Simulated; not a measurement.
# ErNi2, r2SCAN: a self-consistent calculation at fixed positions

Program: an electronic-structure code (development build), plane waves with its own PAW datasets. The cell is a known structure type with other elements put in, at an estimated volume. It was generated, and needn't be a real material.

## Input

Lengths are in Å, energies in eV and positions fractional. Keys for the starting density, mixing and convergence are left out.

```yaml
crystal:
  lattice:
    - [0.0, 3.309379, 0.0]
    - [3.309379, 0.0, 0.0]
    - [1.654689, 1.654689, -4.030538]
  atoms:
    - { symbol: Er, position: [0.0, 0.0, 0.0] }
    - { symbol: Ni, position: [0.333, 0.333, 0.334] }
    - { symbol: Ni, position: [0.667, 0.667, 0.666] }
kpoints:
  mp_grid: { grid: [6, 6, 5], shift: [0.0, 0.0, 0.5] }
magnetization:
  spin_polarized: false
scf:
  occupations: { method: fermi_dirac }
  lower_state_search: standard
hamiltonian:
  pseudopotentials: { kind: paw }
  xc: r2scan
basis:
  ecutwfc: 500
```

## Result

- Free energy: -23786.8902 eV per cell, -7928.9634 eV per atom (its zero depends on the PAW datasets)
- Energy extrapolated to zero smearing: -23786.6811 eV per cell
- Valence electrons: 58
- k-points at the start of the run: 55
- Spin: not polarised

Electrons near each atom are the smooth valence density's integral over a sphere (radii in Å: Er 1.40, Ni 1.38). The spheres may overlap, only waves up to 11 Å⁻¹ are summed, and the values aren't ionic charges.

| Atom | Electrons |
|---|---|
| Er 1 | 20.34 |
| Ni 2 | 17.73 |
| Ni 3 | 17.73 |

Long-wave Fourier components of the smooth valence density, as its integral over the cell times exp(-iG·r), in electrons:

| h k l | d, Å | Re | Im |
|---|---|---|---|
| 0 0 1 | 4.030 | 1.65 | 0.00 |
| 0 1 0 | 3.061 | 0.94 | 0.00 |
| 0 1 1 | 3.061 | 0.94 | 0.00 |
| 1 0 0 | 3.061 | 0.94 | 0.00 |
| 1 0 1 | 3.061 | 0.94 | 0.00 |
| 1 1 1 | 2.340 | 35.6 | 0.00 |
| 1 -1 0 | 2.340 | 35.6 | 0.00 |
| 0 1 2 | 2.086 | 32.4 | 0.00 |
| 0 1 -1 | 2.086 | 32.4 | 0.00 |
| 1 0 2 | 2.086 | 32.4 | 0.00 |
| 1 0 -1 | 2.086 | 32.4 | 0.00 |
| 1 1 0 | 2.024 | -0.26 | 0.00 |
| 1 1 2 | 2.024 | -0.26 | 0.00 |
| 1 -1 1 | 2.024 | -0.26 | 0.00 |

This state isn't known to be the ground state.
